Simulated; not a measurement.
# N4Be4Ca2, PBE: a self-consistent calculation at fixed positions

Program: an electronic-structure code (development build), plane waves with its own PAW datasets. The cell is disordered. It was generated, and needn't be a real material.

## Input

Lengths are in Å, energies in eV and positions fractional. Keys for the starting density, mixing and convergence are left out.

```yaml
crystal:
  lattice:
    - [4.930789, -0.492312, -0.541524]
    - [0.230248, 5.310358, -0.03947]
    - [-0.375943, -0.103694, 4.39427]
  atoms:
    - { symbol: "N", position: [0.732307, 0.765064, 0.600533] }
    - { symbol: "N", position: [0.968496, 0.804914, 0.95202] }
    - { symbol: "N", position: [0.885013, 0.110102, 0.834827] }
    - { symbol: "N", position: [0.555473, 0.664733, 0.136449] }
    - { symbol: Be, position: [0.580418, 0.08259, 0.497251] }
    - { symbol: Be, position: [0.237878, 0.839602, 0.327504] }
    - { symbol: Be, position: [0.46719, 0.485981, 0.493741] }
    - { symbol: Be, position: [0.278795, 0.714827, 0.776863] }
    - { symbol: Ca, position: [0.940279, 0.416951, 0.353973] }
    - { symbol: Ca, position: [0.369339, 0.237397, 0.96038] }
kpoints:
  mp_grid: { grid: [4, 4, 4], shift: [0.5, 0.0, 0.5] }
magnetization:
  spin_polarized: false
scf:
  occupations: { method: fermi_dirac, width: 0.0313 }
  lower_state_search: "off"
hamiltonian:
  pseudopotentials: { kind: paw }
  xc: pbe
basis:
  ecutwfc: 420
```

## Result

- Free energy: -5533.1872 eV per cell, -553.3187 eV per atom (its zero depends on the PAW datasets)
- Energy extrapolated to zero smearing: -5533.1856 eV per cell
- Valence electrons: 48
- k-points at the start of the run: 32
- Spin: not polarised

Electrons near each atom are the smooth valence density's integral over a sphere (radii in Å: N 1.02, Be 1.31, Ca 1.40). The spheres may overlap, only waves up to 11 Å⁻¹ are summed, and the values aren't ionic charges.

| Atom | Electrons |
|---|---|
| N 1 | 4.59 |
| N 2 | 4.66 |
| N 3 | 4.62 |
| N 4 | 4.63 |
| Be 5 | 2.26 |
| Be 6 | 2.04 |
| Be 7 | 2.39 |
| Be 8 | 2.25 |
| Ca 9 | 8.70 |
| Ca 10 | 8.77 |

Long-wave Fourier components of the smooth valence density, as the integral over the cell of the density times exp(-iG·r), in electrons:

| h k l | d, Å | Re | Im |
|---|---|---|---|
| 0 1 0 | 5.302 | -3.10 | -0.73 |
| 1 0 0 | 4.884 | 2.19 | 4.48 |
| 0 0 1 | 4.327 | 5.39 | 0.16 |
| 1 -1 0 | 3.710 | 5.83 | -0.17 |
| 1 0 -1 | 3.601 | -3.10 | -6.06 |
| 1 1 0 | 3.485 | -5.70 | -0.38 |
| 0 1 -1 | 3.430 | 4.54 | -11.1 |
| 0 1 1 | 3.279 | 4.95 | 5.57 |
| 1 -1 -1 | 2.990 | 7.99 | -10.5 |
| 1 1 -1 | 2.968 | 10.7 | 3.89 |
| 1 0 1 | 2.967 | -3.56 | -5.06 |
| 1 -1 1 | 2.670 | 7.66 | 1.34 |
| 0 2 0 | 2.651 | -8.56 | 0.06 |
| 1 1 1 | 2.516 | -4.29 | 7.66 |

This state isn't known to be the ground state.
